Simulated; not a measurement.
# Br2N2Hf2, r2SCAN with spin-orbit coupling: a self-consistent calculation at fixed positions

Program: an electronic-structure code (development build), plane waves with its own PAW datasets. The cell is strained, with displaced atoms. It was generated, and needn't be a real material.

## Input

Lengths are in Å, energies in eV and positions fractional. Keys for the starting density, mixing and convergence are left out.

```yaml
crystal:
  lattice:
    - [4.222942, -0.021573, -0.064499]
    - [-0.018661, 3.661112, -0.009849]
    - [-0.135438, -0.023908, 8.94531]
  atoms:
    - { symbol: Br, position: [0.306331, 0.188352, 0.323616] }
    - { symbol: Br, position: [0.734251, 0.776153, 0.667214] }
    - { symbol: "N", position: [0.220506, 0.278023, 0.95742] }
    - { symbol: "N", position: [0.747785, 0.760578, 0.03447] }
    - { symbol: Hf, position: [0.21965, 0.737795, 0.098396] }
    - { symbol: Hf, position: [0.789806, 0.28772, 0.895513] }
kpoints:
  mp_grid: { grid: [4, 5, 2], shift: [0.0, 0.5, 0.0] }
magnetization:
  noncollinear: true
  spin_orbit: true
scf:
  occupations: { method: fermi_dirac }
hamiltonian:
  pseudopotentials: { kind: paw_fr }
  xc: r2scan
basis:
  ecutwfc: 500
```

## Result

- Free energy: -37773.9268 eV per cell, -6295.6545 eV per atom (its zero depends on the PAW datasets)
- Energy extrapolated to zero smearing: -37773.9268 eV per cell
- Valence electrons: 76
- k-points at the start of the run: 22
- Spin: spinor wavefunctions, with every site's spin moment under 0.01 μB

Electrons near each atom are the smooth valence density's integral over a sphere (radii in Å: Br 1.40, N 1.02, Hf 1.40). The spheres may overlap, only waves up to 11 Å⁻¹ are summed, and the values aren't ionic charges.

| Atom | Electrons |
|---|---|
| Br 1 | 6.16 |
| Br 2 | 6.15 |
| N 3 | 5.13 |
| N 4 | 5.02 |
| Hf 5 | 24.10 |
| Hf 6 | 24.31 |

Long-wave Fourier components of the smooth valence density, as its integral over the cell times exp(-iG·r), in electrons:

| h k l | d, Å | Re | Im |
|---|---|---|---|
| 0 0 1 | 8.942 | 42.8 | 0.84 |
| 0 0 2 | 4.471 | 14.8 | 0.56 |
| 1 0 0 | 4.221 | 7.78 | 0.10 |
| 1 0 -1 | 3.863 | 36.5 | -2.78 |
| 1 0 1 | 3.773 | -19.2 | 1.14 |
| 0 1 0 | 3.661 | -4.35 | 0.77 |
| 0 1 -1 | 3.395 | -23.5 | 3.41 |
| 0 1 1 | 3.381 | 11.7 | -2.21 |
| 1 0 -2 | 3.117 | 28.6 | -1.81 |
| 1 0 2 | 3.024 | -21.0 | -0.02 |
| 0 0 3 | 2.981 | -0.56 | 0.26 |
| 0 1 -2 | 2.840 | -41.3 | 4.26 |
| 0 1 2 | 2.825 | 35.8 | -0.94 |
| 1 -1 0 | 2.780 | -22.2 | -1.23 |

This state isn't known to be the ground state.
